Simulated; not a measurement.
# AsGe, a composed functional: a self-consistent calculation at fixed positions

Program: an electronic-structure code (development build), plane waves with its own PAW datasets. The cell is strained, with displaced atoms. It was generated, and needn't be a real material.

## Input

Lengths are in Å, energies in eV and positions fractional. Keys for the starting density, mixing and convergence are left out.

```yaml
crystal:
  lattice:
    - [0.031511, 3.692932, 0.02162]
    - [3.82041, 0.031511, -0.009307]
    - [1.933266, 1.845252, -2.902895]
  atoms:
    - { symbol: As, position: [0.399844, 0.426644, 0.207015] }
    - { symbol: Ge, position: [0.032257, 0.014894, 0.990654] }
kpoints:
  mp_grid: { grid: [4, 3, 4], shift: [0, 0, 0] }
magnetization:
  spin_polarized: false
scf:
  occupations: { method: cold, width: 0.0923 }
hamiltonian:
  pseudopotentials: { kind: paw }
  xc: { preset: r2scan0, exx: 0.339 }
basis:
  ecutwfc: 500
```

## Result

The hybrid ran on the mesh above. Its free energy and density were then corrected to a 6×6×6 mesh, by adding the change that an r2SCAN run showed between the two meshes.

- Free energy: -9164.4627 eV per cell, -4582.2313 eV per atom (its zero depends on the PAW datasets)
- Valence electrons: 29
- k-points at the start of the run: 26
- Spin: not polarised

Electrons near each atom are the smooth valence density's integral over a sphere (radii in Å: As 1.40, Ge 1.40). The spheres may overlap, only waves up to 11 Å⁻¹ are summed, and the values aren't ionic charges.

| Atom | Electrons |
|---|---|
| As 1 | 14.13 |
| Ge 2 | 12.91 |

Long-wave Fourier components of the smooth valence density, as its integral over the cell times exp(-iG·r), in electrons:

| h k l | d, Å | Re | Im |
|---|---|---|---|
| 0 1 1 | 3.201 | 2.98 | 7.42 |
| 0 1 0 | 3.186 | 0.55 | -5.56 |
| 1 0 0 | 3.134 | 1.31 | -8.03 |
| 1 0 1 | 3.101 | 1.67 | 4.98 |
| 0 0 1 | 2.909 | 12.1 | -8.98 |
| 1 1 1 | 2.678 | 17.8 | -4.05 |
| 1 -1 0 | 2.633 | 17.9 | 0.57 |
| 1 1 0 | 1.975 | 10.1 | 4.12 |
| 1 1 2 | 1.965 | 7.48 | -8.24 |
| 1 -1 -1 | 1.964 | 7.77 | 5.72 |
| 1 -1 1 | 1.941 | 9.99 | -6.59 |
| 0 2 1 | 1.910 | 13.3 | -3.40 |
| 2 0 1 | 1.846 | 13.0 | -2.61 |
| 0 1 2 | 1.733 | 9.67 | 5.24 |

This state isn't known to be the ground state.
